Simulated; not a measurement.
# PdMo2O2Al6Zr2, r2SCAN: a self-consistent calculation at fixed positions

Program: an electronic-structure code (development build), plane waves with its own PAW datasets. The cell is a stack of two films. It was generated, and needn't be a real material.

## Input

Lengths are in Å, energies in eV and positions fractional. Keys for the starting density, mixing and convergence are left out.

```yaml
crystal:
  lattice:
    - [4.303317, -0.013566, 0.003277]
    - [-0.590942, 3.592183, 0.042805]
    - [0.010131, 0.163433, 13.327139]
  atoms:
    - { symbol: Pd, position: [0.63251, 0.612456, 0.142625] }
    - { symbol: Mo, position: [0.238639, 0.9, 0.046921] }
    - { symbol: Mo, position: [0.072076, 0.325971, 0.212858] }
    - { symbol: O, position: [0.830989, 0.213014, 0.041349] }
    - { symbol: O, position: [0.500685, 0.010539, 0.220486] }
    - { symbol: Al, position: [0.085435, 0.926671, 0.725571] }
    - { symbol: Al, position: [0.599489, 0.489934, 0.737263] }
    - { symbol: Al, position: [0.066173, 0.926944, 0.384163] }
    - { symbol: Al, position: [0.622576, 0.503985, 0.386021] }
    - { symbol: Al, position: [0.086396, 0.417848, 0.893534] }
    - { symbol: Al, position: [0.138703, 0.477882, 0.561583] }
    - { symbol: Zr, position: [0.578941, 0.98636, 0.569409] }
    - { symbol: Zr, position: [0.57263, 0.896558, 0.882747] }
kpoints:
  mp_grid: { grid: [4, 5, 2], shift: [0.5, 0.0, 0.0] }
magnetization:
  spin_polarized: false
scf:
  occupations: { method: gaussian, width: 0.0105 }
  lower_state_search: "off"
hamiltonian:
  pseudopotentials: { kind: paw }
  xc: r2scan
basis:
  ecutwfc: 500
```

## Result

- Free energy: -29683.3394 eV per cell, -2283.3338 eV per atom (its zero depends on the PAW datasets)
- Energy extrapolated to zero smearing: -29683.3386 eV per cell
- Valence electrons: 100
- k-points at the start of the run: 20
- Spin: not polarised

Electrons near each atom are the smooth valence density's integral over a sphere (radii in Å: Pd 1.40, Mo 1.40, O 0.95, Al 1.40, Zr 1.40). The spheres may overlap, only waves up to 11 Å⁻¹ are summed, and the values aren't ionic charges.

| Atom | Electrons |
|---|---|
| Pd 1 | 17.73 |
| Mo 2 | 12.60 |
| Mo 3 | 12.46 |
| O 4 | 5.57 |
| O 5 | 5.59 |
| Al 6 | 2.25 |
| Al 7 | 2.43 |
| Al 8 | 2.15 |
| Al 9 | 2.03 |
| Al 10 | 2.38 |
| Al 11 | 2.32 |
| Zr 12 | 10.22 |
| Zr 13 | 10.39 |

Long-wave Fourier components of the smooth valence density, as its integral over the cell times exp(-iG·r), in electrons:

| h k l | d, Å | Re | Im |
|---|---|---|---|
| 0 0 1 | 13.324 | 26.7 | -20.9 |
| 0 0 2 | 6.662 | 1.22 | -26.7 |
| 0 0 3 | 4.441 | -18.1 | 6.90 |
| 1 0 0 | 4.244 | -14.7 | 6.69 |
| 1 0 1 | 4.050 | -1.72 | -4.56 |
| 1 0 -1 | 4.037 | -0.02 | 3.66 |
| 0 1 0 | 3.590 | 9.95 | 6.10 |
| 1 0 2 | 3.588 | 1.55 | 3.36 |
| 1 0 -2 | 3.571 | -6.25 | -4.81 |
| 0 1 1 | 3.487 | -4.22 | 16.2 |
| 0 1 -1 | 3.445 | 3.61 | -4.44 |
| 0 0 4 | 3.331 | -5.72 | -1.27 |
| 0 1 2 | 3.193 | 13.0 | 10.5 |
| 0 1 -2 | 3.128 | 9.85 | 0.53 |

This state isn't known to be the ground state.
